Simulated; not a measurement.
# Lu2P2O8, a composed functional: a self-consistent calculation at fixed positions

Program: an electronic-structure code (development build), plane waves with its own PAW datasets. The cell is strained, with displaced atoms. It was generated, and needn't be a real material.

## Input

Lengths are in Å, energies in eV and positions fractional. Keys for the starting density, mixing and convergence are left out.

```yaml
crystal:
  lattice:
    - [-3.384549, 3.385611, 2.931177]
    - [3.452988, -3.451984, 3.084857]
    - [3.20451, 3.271945, -3.006839]
  atoms:
    - { symbol: Lu, position: [0.836905, 0.099344, 0.7283] }
    - { symbol: Lu, position: [0.130623, 0.876639, 0.254535] }
    - { symbol: P, position: [0.617535, 0.372534, 0.265386] }
    - { symbol: P, position: [0.352498, 0.620655, 0.763081] }
    - { symbol: O, position: [0.607758, 0.204911, 0.426452] }
    - { symbol: O, position: [0.207673, 0.260727, 0.573848] }
    - { symbol: O, position: [0.281269, 0.208804, 0.061661] }
    - { symbol: O, position: [0.193837, 0.655219, 0.941517] }
    - { symbol: O, position: [0.37497, 0.798643, 0.55579] }
    - { symbol: O, position: [0.756779, 0.335586, 0.049331] }
    - { symbol: O, position: [0.717004, 0.793064, 0.912371] }
    - { symbol: O, position: [0.77515, 0.721859, 0.441908] }
kpoints:
  mp_grid: { grid: [4, 4, 4], shift: [0.0, 0.0, 0.5] }
magnetization:
  spin_polarized: false
scf:
  occupations: { method: fermi_dirac, width: 0.0133 }
  lower_state_search: "off"
hamiltonian:
  pseudopotentials: { kind: paw }
  xc: { exchange: r2scan, correlation: pbe }
basis:
  ecutwfc: 500
```

## Result

- Free energy: -35566.1864 eV per cell, -2963.8489 eV per atom (its zero depends on the PAW datasets)
- Energy extrapolated to zero smearing: -35566.1864 eV per cell
- Valence electrons: 108
- k-points at the start of the run: 32
- Spin: not polarised

Electrons near each atom are the smooth valence density's integral over a sphere (radii in Å: Lu 1.40, P 1.39, O 0.95). The spheres may overlap, only waves up to 11 Å⁻¹ are summed, and the values aren't ionic charges.

| Atom | Electrons |
|---|---|
| Lu 1 | 23.27 |
| Lu 2 | 23.25 |
| P 3 | 9.56 |
| P 4 | 8.00 |
| O 5 | 6.09 |
| O 6 | 5.86 |
| O 7 | 6.01 |
| O 8 | 6.01 |
| O 9 | 5.90 |
| O 10 | 5.93 |
| O 11 | 5.92 |
| O 12 | 5.95 |

Long-wave Fourier components of the smooth valence density, as its integral over the cell times exp(-iG·r), in electrons:

| h k l | d, Å | Re | Im |
|---|---|---|---|
| 1 -1 0 | 4.833 | -1.65 | -1.92 |
| 0 0 1 | 4.580 | -3.37 | 0.79 |
| 0 1 0 | 4.510 | 26.3 | 1.88 |
| 0 1 -1 | 4.508 | -22.1 | -1.40 |
| 1 0 0 | 4.413 | 15.0 | 2.20 |
| 1 0 -1 | 4.412 | 26.0 | -0.26 |
| 1 -1 1 | 3.325 | -47.3 | -2.67 |
| 1 -1 -1 | 3.325 | 44.6 | -2.11 |
| 1 1 -1 | 3.007 | 6.24 | 3.89 |
| 1 -2 0 | 2.746 | -9.67 | 2.29 |
| 1 -2 1 | 2.746 | -12.5 | 0.48 |
| 2 -1 0 | 2.681 | -16.1 | -1.55 |
| 2 -1 -1 | 2.680 | 7.24 | 1.12 |
| 0 1 1 | 2.631 | 7.47 | 1.74 |

This state isn't known to be the ground state.
